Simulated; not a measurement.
# O, RPBE: a self-consistent calculation at fixed positions

Program: an electronic-structure code (development build), plane waves with its own PAW datasets. The system is an isolated atom, molecule or cluster in a periodic box.

## Input

Lengths are in Å, energies in eV and positions fractional. Keys for the starting density, mixing and convergence are left out.

```yaml
crystal:
  lattice:
    - [11.403296, 0.0, 0.0]
    - [0.0, 9.727711, 0.0]
    - [0.0, 0.0, 10.749182]
  atoms:
    - { symbol: O, position: [0.704796, 0.697471, 0.465329] }
kpoints:
  mp_grid: { grid: [1, 1, 1], shift: [0.0, 0.0, 0.0] }
magnetization:
  spin_polarized: false
scf:
  occupations: { method: methfessel_paxton, width: 0.2007 }
  lower_state_search: "off"
hamiltonian:
  pseudopotentials: { kind: paw }
  xc: rpbe
basis:
  ecutwfc: 420
```

## Result

- Free energy: -562.2301 eV per cell, -562.2301 eV per atom (its zero depends on the PAW datasets)
- Energy extrapolated to zero smearing: -562.1926 eV per cell
- Valence electrons: 6
- k-points at the start of the run: 1
- Spin: not polarised

Electrons near each atom are the smooth valence density's integral over a sphere (radii in Å: O 0.95). The spheres may overlap, only waves up to 11 Å⁻¹ are summed, and the values aren't ionic charges.

| Atom | Electrons |
|---|---|
| O 1 | 5.00 |

Long-wave Fourier components of the smooth valence density, as its integral over the cell times exp(-iG·r), in electrons:

| h k l | d, Å | Re | Im |
|---|---|---|---|
| 1 0 0 | 11.403 | -1.64 | 5.60 |
| 0 0 1 | 10.749 | -5.68 | -1.26 |
| 0 1 0 | 9.728 | -1.87 | 5.47 |
| 1 0 1 | 7.822 | 2.72 | -4.96 |
| 1 0 -1 | 7.822 | 0.37 | -5.65 |
| 1 1 0 | 7.401 | -4.60 | -3.24 |
| 1 -1 0 | 7.401 | 5.62 | -0.26 |
| 0 1 1 | 7.213 | 2.92 | -4.79 |
| 0 1 -1 | 7.213 | 0.63 | -5.57 |
| 1 1 1 | 6.096 | 3.68 | 4.03 |
| 1 1 -1 | 6.096 | 5.04 | 2.11 |
| 1 -1 1 | 6.096 | -5.38 | -0.93 |
| 1 -1 -1 | 6.096 | -5.27 | 1.42 |
| 2 0 0 | 5.702 | -4.54 | -2.90 |

This state isn't known to be the ground state.
